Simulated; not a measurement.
# B6V4, a composed functional: a self-consistent calculation at fixed positions

Program: an electronic-structure code (development build), plane waves with its own PAW datasets. The cell is strained, with displaced atoms. It was generated, and needn't be a real material.

## Input

Lengths are in Å, energies in eV and positions fractional. Keys for the starting density, mixing and convergence are left out.

```yaml
crystal:
  lattice:
    - [2.943842, 0.005281, 0.01178]
    - [1.456018, -9.195456, -0.062487]
    - [-0.011488, -0.022142, -2.960674]
  atoms:
    - { symbol: B, position: [0.025162, 0.951101, 0.755056] }
    - { symbol: B, position: [0.951846, 0.043651, 0.26017] }
    - { symbol: V, position: [0.422289, 0.143698, 0.764976] }
    - { symbol: V, position: [0.57613, 0.85577, 0.250979] }
    - { symbol: B, position: [0.101384, 0.765554, 0.752356] }
    - { symbol: B, position: [0.864513, 0.233484, 0.254544] }
    - { symbol: V, position: [0.712697, 0.583225, 0.760266] }
    - { symbol: V, position: [0.27857, 0.407329, 0.254863] }
    - { symbol: B, position: [0.837593, 0.336699, 0.767999] }
    - { symbol: B, position: [0.149371, 0.659158, 0.241998] }
kpoints:
  mp_grid: { grid: [4, 1, 4], shift: [0, 0, 0] }
magnetization:
  spin_polarized: false
scf:
  occupations: { method: gaussian, width: 0.0151 }
hamiltonian:
  pseudopotentials: { kind: paw }
  xc: { exchange: pbe, correlation: pbe, exx: { coeff: 0.27 } }
basis:
  ecutwfc: 420
```

## Result

The hybrid ran on the mesh above. Its free energy and density were then corrected to a 6×2×6 mesh, by adding the change that a PBE run showed between the two meshes.

- Free energy: -12589.3735 eV per cell, -1258.9374 eV per atom (its zero depends on the PAW datasets)
- Valence electrons: 70
- k-points at the start of the run: 10
- Spin: not polarised

Electrons near each atom are the smooth valence density's integral over a sphere (radii in Å: B 1.15, V 1.40). The spheres may overlap, only waves up to 11 Å⁻¹ are summed, and the values aren't ionic charges.

| Atom | Electrons |
|---|---|
| B 1 | 3.65 |
| B 2 | 3.62 |
| V 3 | 13.04 |
| V 4 | 13.05 |
| B 5 | 3.61 |
| B 6 | 3.65 |
| V 7 | 12.99 |
| V 8 | 13.07 |
| B 9 | 3.52 |
| B 10 | 3.44 |

Long-wave Fourier components of the smooth valence density, as the integral over the cell of the density times exp(-iG·r), in electrons:

| h k l | d, Å | Re | Im |
|---|---|---|---|
| 0 1 0 | 9.197 | -2.85 | -0.55 |
| 0 2 0 | 4.599 | 1.99 | 0.60 |
| 0 3 0 | 3.066 | -10.0 | 0.26 |
| 0 0 1 | 2.960 | 1.20 | -0.06 |
| 1 0 0 | 2.908 | -11.7 | 0.33 |
| 1 1 0 | 2.905 | -14.7 | 0.13 |
| 0 1 1 | 2.830 | 3.02 | -0.44 |
| 0 1 -1 | 2.806 | -2.96 | 0.00 |
| 1 -1 0 | 2.657 | 5.98 | -0.13 |
| 1 2 0 | 2.650 | 6.65 | 0.92 |
| 0 2 1 | 2.506 | 23.1 | -0.46 |
| 0 2 -1 | 2.473 | -23.1 | -1.88 |
| 1 -2 0 | 2.302 | -3.38 | 0.31 |
| 0 4 0 | 2.299 | -18.2 | -1.00 |

This state isn't known to be the ground state.
